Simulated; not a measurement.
# N4P2Li2, a composed functional: a self-consistent calculation at fixed positions

Program: an electronic-structure code (development build), plane waves with its own PAW datasets. The cell is strained, with displaced atoms. It was generated, and needn't be a real material.

## Input

Lengths are in Å, energies in eV and positions fractional. Keys for the starting density, mixing and convergence are left out.

```yaml
crystal:
  lattice:
    - [0.023713, 4.510599, 0.036317]
    - [4.502301, 0.023713, -0.010384]
    - [2.271085, 2.238904, -3.449476]
  atoms:
    - { symbol: "N", position: [0.30242, 0.237218, 0.830178] }
    - { symbol: "N", position: [0.701888, 0.106374, 0.255289] }
    - { symbol: "N", position: [0.870496, 0.990831, 0.754012] }
    - { symbol: "N", position: [0.066321, 0.655434, 0.175248] }
    - { symbol: P, position: [0.953635, 0.950684, 0.083328] }
    - { symbol: P, position: [0.764972, 0.233705, 0.5112] }
    - { symbol: Li, position: [0.486426, 0.472443, 0.023199] }
    - { symbol: Li, position: [0.261171, 0.78615, 0.503517] }
kpoints:
  mp_grid: { grid: [3, 3, 3], shift: [0, 0, 0] }
magnetization:
  spin_polarized: false
scf:
  occupations: { method: fermi_dirac }
hamiltonian:
  pseudopotentials: { kind: paw }
  xc: { exchange: pbe, correlation: pbe, exx: { coeff: 0.449 } }
basis:
  ecutwfc: 420
```

## Result

The hybrid ran on the mesh above. Its free energy and density were then corrected to a 5×5×5 mesh, by adding the change that a PBE run showed between the two meshes.

- Free energy: -3460.0036 eV per cell, -432.5004 eV per atom (its zero depends on the PAW datasets)
- Valence electrons: 36
- k-points at the start of the run: 14
- Spin: not polarised

Electrons near each atom are the smooth valence density's integral over a sphere (radii in Å: N 1.02, P 1.39, Li 1.40). The spheres may overlap, only waves up to 11 Å⁻¹ are summed, and the values aren't ionic charges.

| Atom | Electrons |
|---|---|
| N 1 | 5.34 |
| N 2 | 5.64 |
| N 3 | 5.67 |
| N 4 | 5.67 |
| P 5 | 9.99 |
| P 6 | 7.53 |
| Li 7 | 3.36 |
| Li 8 | 3.34 |

Long-wave Fourier components of the smooth valence density, as the integral over the cell of the density times exp(-iG·r), in electrons:

| h k l | d, Å | Re | Im |
|---|---|---|---|
| 1 0 0 | 3.807 | 4.27 | 1.94 |
| 0 1 1 | 3.783 | 2.55 | 2.54 |
| 0 1 0 | 3.766 | 6.29 | -2.94 |
| 1 0 1 | 3.751 | 3.98 | -3.72 |
| 0 0 1 | 3.462 | 3.43 | -1.09 |
| 1 1 1 | 3.203 | 1.17 | 1.65 |
| 1 -1 0 | 3.170 | -0.01 | 1.12 |
| 1 1 0 | 2.361 | 4.24 | 8.83 |
| 1 -1 -1 | 2.355 | 5.92 | -9.45 |
| 1 1 2 | 2.342 | 4.95 | -9.72 |
| 1 -1 1 | 2.321 | 3.92 | 6.57 |
| 2 0 1 | 2.255 | -2.88 | -1.83 |
| 0 2 1 | 2.251 | -2.13 | -0.79 |
| 1 0 -1 | 2.068 | -2.03 | -0.13 |

This state isn't known to be the ground state.
